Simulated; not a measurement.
# Re, PBE with spin-orbit coupling: a self-consistent calculation at fixed positions

Program: an electronic-structure code (development build), plane waves with its own PAW datasets. The cell is a known structure type with other elements put in, at an estimated volume. It was generated, and needn't be a real material.

## Input

Lengths are in Å, energies in eV and positions fractional. Keys for the starting density, mixing and convergence are left out.

```yaml
crystal:
  lattice:
    - [-1.511652, 1.511652, 1.511652]
    - [1.511652, -1.511652, 1.511652]
    - [1.511652, 1.511652, -1.511652]
  atoms:
    - { symbol: Re, position: [0.0, 0.0, 0.0], spin: 2, spin_axis: [0.57735, 0.57735, -0.57735] }
kpoints:
  mp_grid: { grid: [8, 8, 8], shift: [0.5, 0.5, 0.5] }
magnetization:
  noncollinear: true
  spin_orbit: true
scf:
  occupations: { method: fermi_dirac }
hamiltonian:
  pseudopotentials: { kind: paw_fr }
  xc: pbe
basis:
  ecutwfc: 420
```

## Result

- Free energy: -10894.5156 eV per cell, -10894.5156 eV per atom (its zero depends on the PAW datasets)
- Energy extrapolated to zero smearing: -10894.4994 eV per cell
- Valence electrons: 15
- k-points at the start of the run: 60
- Spin: spinor wavefunctions, with every site's spin moment under 0.01 μB

Electrons near each atom are the smooth valence density's integral over a sphere (radii in Å: Re 1.40). The spheres may overlap, only waves up to 11 Å⁻¹ are summed, and the values aren't ionic charges.

| Atom | Electrons |
|---|---|
| Re 1 | 14.21 |

Long-wave Fourier components of the smooth valence density, as its integral over the cell times exp(-iG·r), in electrons:

| h k l | d, Å | Re | Im |
|---|---|---|---|
| 0 0 1 | 2.138 | 5.10 | 0.00 |
| 0 1 0 | 2.138 | 5.10 | 0.00 |
| 0 1 -1 | 2.138 | 5.10 | 0.00 |
| 1 0 0 | 2.138 | 5.10 | 0.00 |
| 1 0 -1 | 2.138 | 5.10 | 0.00 |
| 1 -1 0 | 2.138 | 5.10 | 0.00 |
| 1 1 -1 | 1.512 | 2.28 | 0.00 |
| 1 -1 1 | 1.512 | 2.28 | 0.00 |
| 1 -1 -1 | 1.512 | 2.28 | 0.00 |
| 0 2 -1 | 1.234 | 1.13 | 0.00 |
| 1 1 0 | 1.234 | 1.13 | 0.00 |
| 1 1 -2 | 1.234 | 1.13 | 0.00 |
| 2 0 -1 | 1.234 | 1.13 | 0.00 |
| 0 1 1 | 1.234 | 1.13 | 0.00 |

This state isn't known to be the ground state.
